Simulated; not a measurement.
# La8Al16, a composed functional: a self-consistent calculation at fixed positions

Program: an electronic-structure code (development build), plane waves with its own PAW datasets. The cell is a slab in vacuum. It was generated, and needn't be a real material.

## Input

Lengths are in Å, energies in eV and positions fractional. Keys for the starting density, mixing and convergence are left out.

```yaml
crystal:
  lattice:
    - [7.917036, 0.0, 0.0]
    - [0.097754, 5.636075, 0.0]
    - [0.0, 0.0, 26.87684926]
  atoms:
    - { symbol: La, position: [0.12468, 0.124872, 0.31679999] }
    - { symbol: La, position: [0.634026, 0.622486, 0.42050813] }
    - { symbol: La, position: [0.125056, 0.11544, 0.52684046] }
    - { symbol: La, position: [0.615958, 0.618378, 0.62982235] }
    - { symbol: La, position: [0.368527, 0.622551, 0.31625731] }
    - { symbol: La, position: [0.867744, 0.123865, 0.41998721] }
    - { symbol: La, position: [0.371154, 0.627132, 0.5270378] }
    - { symbol: La, position: [0.873799, 0.119419, 0.63117907] }
    - { symbol: Al, position: [0.748648, 0.366283, 0.31716493] }
    - { symbol: Al, position: [0.247321, 0.873353, 0.41990668] }
    - { symbol: Al, position: [0.746885, 0.376223, 0.52418725] }
    - { symbol: Al, position: [0.238853, 0.876512, 0.63044122] }
    - { symbol: Al, position: [0.745692, 0.874743, 0.31725852] }
    - { symbol: Al, position: [0.252528, 0.371646, 0.42336884] }
    - { symbol: Al, position: [0.74997, 0.858608, 0.52725183] }
    - { symbol: Al, position: [0.243971, 0.368146, 0.62864847] }
    - { symbol: Al, position: [0.497428, 0.12538, 0.37115419] }
    - { symbol: Al, position: [0.000905, 0.622535, 0.47394092] }
    - { symbol: Al, position: [0.500138, 0.121573, 0.57680456] }
    - { symbol: Al, position: [0.993738, 0.620799, 0.68111052] }
    - { symbol: Al, position: [0.00378, 0.617602, 0.36789953] }
    - { symbol: Al, position: [0.497469, 0.116357, 0.47253923] }
    - { symbol: Al, position: [0.991312, 0.616955, 0.57610226] }
    - { symbol: Al, position: [0.490358, 0.116422, 0.68374269] }
kpoints:
  mp_grid: { grid: [3, 3, 1], shift: [0.5, 0.0, 0.0] }
magnetization:
  spin_polarized: false
scf:
  occupations: { method: fermi_dirac }
  lower_state_search: "off"
hamiltonian:
  pseudopotentials: { kind: paw }
  xc: { exchange: rpw86, correlation: lyp }
efield:
  axis: 3
  dipole_correction: true
basis:
  ecutwfc: 420
```

## Result

- Free energy: -59197.6336 eV per cell, -2466.5681 eV per atom (its zero depends on the PAW datasets)
- Energy extrapolated to zero smearing: -59197.3577 eV per cell
- Valence electrons: 136
- k-points at the start of the run: 5
- Spin: not polarised

Electrons near each atom are the smooth valence density's integral over a sphere (radii in Å: La 1.40, Al 1.40). The spheres may overlap, only waves up to 11 Å⁻¹ are summed, and the values aren't ionic charges.

| Atom | Electrons |
|---|---|
| La 1 | 8.31 |
| La 2 | 8.38 |
| La 3 | 8.38 |
| La 4 | 8.32 |
| La 5 | 8.30 |
| La 6 | 8.38 |
| La 7 | 8.38 |
| La 8 | 8.32 |
| Al 9 | 2.02 |
| Al 10 | 2.19 |
| Al 11 | 2.21 |
| Al 12 | 2.13 |
| Al 13 | 2.00 |
| Al 14 | 2.20 |
| Al 15 | 2.22 |
| Al 16 | 2.14 |
| Al 17 | 2.19 |
| Al 18 | 2.22 |
| Al 19 | 2.19 |
| Al 20 | 1.94 |
| Al 21 | 2.17 |
| Al 22 | 2.21 |
| Al 23 | 2.23 |
| Al 24 | 1.90 |

Long-wave Fourier components of the smooth valence density, as its integral over the cell times exp(-iG·r), in electrons:

| h k l | d, Å | Re | Im |
|---|---|---|---|
| 0 0 1 | 26.877 | -98.8 | -10.8 |
| 0 0 2 | 13.438 | 24.2 | 5.50 |
| 0 0 3 | 8.959 | 22.5 | 8.15 |
| 1 0 0 | 7.916 | 0.25 | 0.04 |
| 1 0 1 | 7.593 | -7.78 | -1.70 |
| 1 0 -1 | 7.593 | 7.51 | -1.06 |
| 1 0 2 | 6.821 | 3.68 | 1.99 |
| 1 0 -2 | 6.821 | -3.88 | 1.40 |
| 0 0 4 | 6.719 | -19.1 | -10.3 |
| 1 0 3 | 5.932 | 9.64 | 4.34 |
| 1 0 -3 | 5.932 | -9.23 | 4.36 |
| 0 1 0 | 5.636 | 0.23 | 0.23 |
| 0 1 1 | 5.516 | -0.39 | -0.17 |
| 0 1 -1 | 5.516 | 0.07 | -0.54 |

This state isn't known to be the ground state.
